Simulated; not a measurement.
# NiP, PBE +U: a self-consistent calculation at fixed positions

Program: an electronic-structure code (development build), plane waves with its own PAW datasets. The cell is a known structure type with other elements put in, at an estimated volume. It was generated, and needn't be a real material.

## Input

Lengths are in Å, energies in eV and positions fractional. Keys for the starting density, mixing and convergence are left out.

```yaml
crystal:
  lattice:
    - [0.0, 2.4356895, 2.4356895]
    - [2.4356895, 0.0, 2.4356895]
    - [2.4356895, 2.4356895, 0.0]
  atoms:
    - { symbol: Ni, position: [0.0, 0.0, 0.0], spin: 3.0 }
    - { symbol: P, position: [0.5, 0.5, 0.5] }
kpoints:
  mp_grid: { grid: [6, 6, 6], shift: [0.0, 0.0, 0.0] }
magnetization:
  spin_polarized: true
scf:
  occupations: { method: fermi_dirac, width: 0.0569 }
hamiltonian:
  pseudopotentials: { kind: paw }
  xc: pbe
  hubbard:
    projectors: all-electron-ortho-atomic
    sites: [{ species: Ni, l: d, u_eff: 2.0 }]
basis:
  ecutwfc: 420
```

## Result

- Free energy: -6594.5490 eV per cell, -3297.2745 eV per atom (its zero depends on the PAW datasets)
- Energy extrapolated to zero smearing: -6594.5424 eV per cell
- Valence electrons: 23
- k-points at the start of the run: 16
- Spin: collinear
- Total spin moment of the cell: about 0.3 μB

Electrons near each atom are the smooth valence density's integral over a sphere (radii in Å: Ni 1.38, P 1.39). The spheres may overlap, only waves up to 11 Å⁻¹ are summed, and the values aren't ionic charges. The spin moments are the program's own, from other spheres that don't overlap.

| Atom | Electrons | Spin moment, μB |
|---|---|---|
| Ni 1 | 17.70 | 0.26 |
| P 2 | 4.55 | 0.01 |

Eigenvalues of the Hubbard occupation matrices (spin up; spin down):

- Ni 1 3d: 0.82 0.82 0.96 0.96 0.96; 0.70 0.70 0.96 0.96 0.96

Long-wave Fourier components of the smooth valence density, as the integral over the cell of the density times exp(-iG·r), in electrons:

| h k l | d, Å | Re | Im |
|---|---|---|---|
| 0 0 1 | 2.812 | 11.7 | 0.00 |
| 0 1 0 | 2.812 | 11.7 | 0.00 |
| 1 0 0 | 2.812 | 11.7 | 0.00 |
| 1 1 1 | 2.812 | 11.7 | 0.00 |
| 0 1 1 | 2.436 | 13.0 | 0.00 |
| 1 0 1 | 2.436 | 13.0 | 0.00 |
| 1 1 0 | 2.436 | 13.0 | 0.00 |
| 0 1 -1 | 1.722 | 9.14 | 0.00 |
| 1 0 -1 | 1.722 | 9.14 | 0.00 |
| 1 1 2 | 1.722 | 9.14 | 0.00 |
| 1 2 1 | 1.722 | 9.14 | 0.00 |
| 1 -1 0 | 1.722 | 9.14 | 0.00 |
| 2 1 1 | 1.722 | 9.14 | 0.00 |
| 0 1 2 | 1.469 | 7.82 | 0.00 |

This state isn't known to be the ground state.
